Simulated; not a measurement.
# K2OsBr6, PBE: a self-consistent calculation at fixed positions

Program: an electronic-structure code (development build), plane waves with its own PAW datasets. The cell is strained, with displaced atoms. It was generated, and needn't be a real material.

## Input

Lengths are in Å, energies in eV and positions fractional. Keys for the starting density, mixing and convergence are left out.

```yaml
crystal:
  lattice:
    - [-0.003185, 5.241806, 5.238102]
    - [5.176331, 0.037003, 5.197915]
    - [5.22606, 5.251346, -0.012725]
  atoms:
    - { symbol: K, position: [0.270172, 0.236419, 0.242415] }
    - { symbol: K, position: [0.78411, 0.768087, 0.707568] }
    - { symbol: Os, position: [0.962935, 0.989147, 0.046332] }
    - { symbol: Br, position: [0.774273, 0.259413, 0.217791] }
    - { symbol: Br, position: [0.234423, 0.725319, 0.264235] }
    - { symbol: Br, position: [0.251991, 0.735165, 0.777548] }
    - { symbol: Br, position: [0.752887, 0.263611, 0.734946] }
    - { symbol: Br, position: [0.18595, 0.25042, 0.78062] }
    - { symbol: Br, position: [0.793005, 0.725508, 0.234133] }
kpoints:
  mp_grid: { grid: [3, 3, 3], shift: [0.5, 0.0, 0.5] }
magnetization:
  spin_polarized: false
scf:
  occupations: { method: gaussian, width: 0.2228 }
  lower_state_search: "off"
hamiltonian:
  pseudopotentials: { kind: paw }
  xc: pbe
basis:
  ecutwfc: 420
```

## Result

- Free energy: -31165.9181 eV per cell, -3462.8798 eV per atom (its zero depends on the PAW datasets)
- Energy extrapolated to zero smearing: -31165.7944 eV per cell
- Valence electrons: 76
- k-points at the start of the run: 14
- Spin: not polarised

Electrons near each atom are the smooth valence density's integral over a sphere (radii in Å: K 1.40, Os 1.40, Br 1.40). The spheres may overlap, only waves up to 11 Å⁻¹ are summed, and the values aren't ionic charges.

| Atom | Electrons |
|---|---|
| K 1 | 7.78 |
| K 2 | 7.79 |
| Os 3 | 14.78 |
| Br 4 | 6.19 |
| Br 5 | 6.07 |
| Br 6 | 6.03 |
| Br 7 | 6.02 |
| Br 8 | 6.10 |
| Br 9 | 6.23 |

Long-wave Fourier components of the smooth valence density, as its integral over the cell times exp(-iG·r), in electrons:

| h k l | d, Å | Re | Im |
|---|---|---|---|
| 0 0 1 | 6.053 | 14.2 | -3.98 |
| 1 0 0 | 6.038 | 19.1 | 3.08 |
| 1 1 1 | 6.034 | 15.8 | 0.36 |
| 0 1 0 | 5.977 | 11.9 | 0.76 |
| 1 0 1 | 5.228 | 8.95 | -1.53 |
| 1 1 0 | 5.224 | 9.33 | 5.10 |
| 0 1 1 | 5.202 | 8.94 | -4.54 |
| 1 0 -1 | 3.705 | 13.5 | 1.87 |
| 2 1 1 | 3.705 | 15.0 | -2.82 |
| 1 1 2 | 3.704 | 14.2 | -1.46 |
| 0 1 -1 | 3.686 | 13.4 | 0.67 |
| 1 -1 0 | 3.671 | 13.6 | 0.62 |
| 1 2 1 | 3.668 | 14.3 | 0.13 |
| 2 1 2 | 3.160 | 11.6 | -0.41 |

This state isn't known to be the ground state.
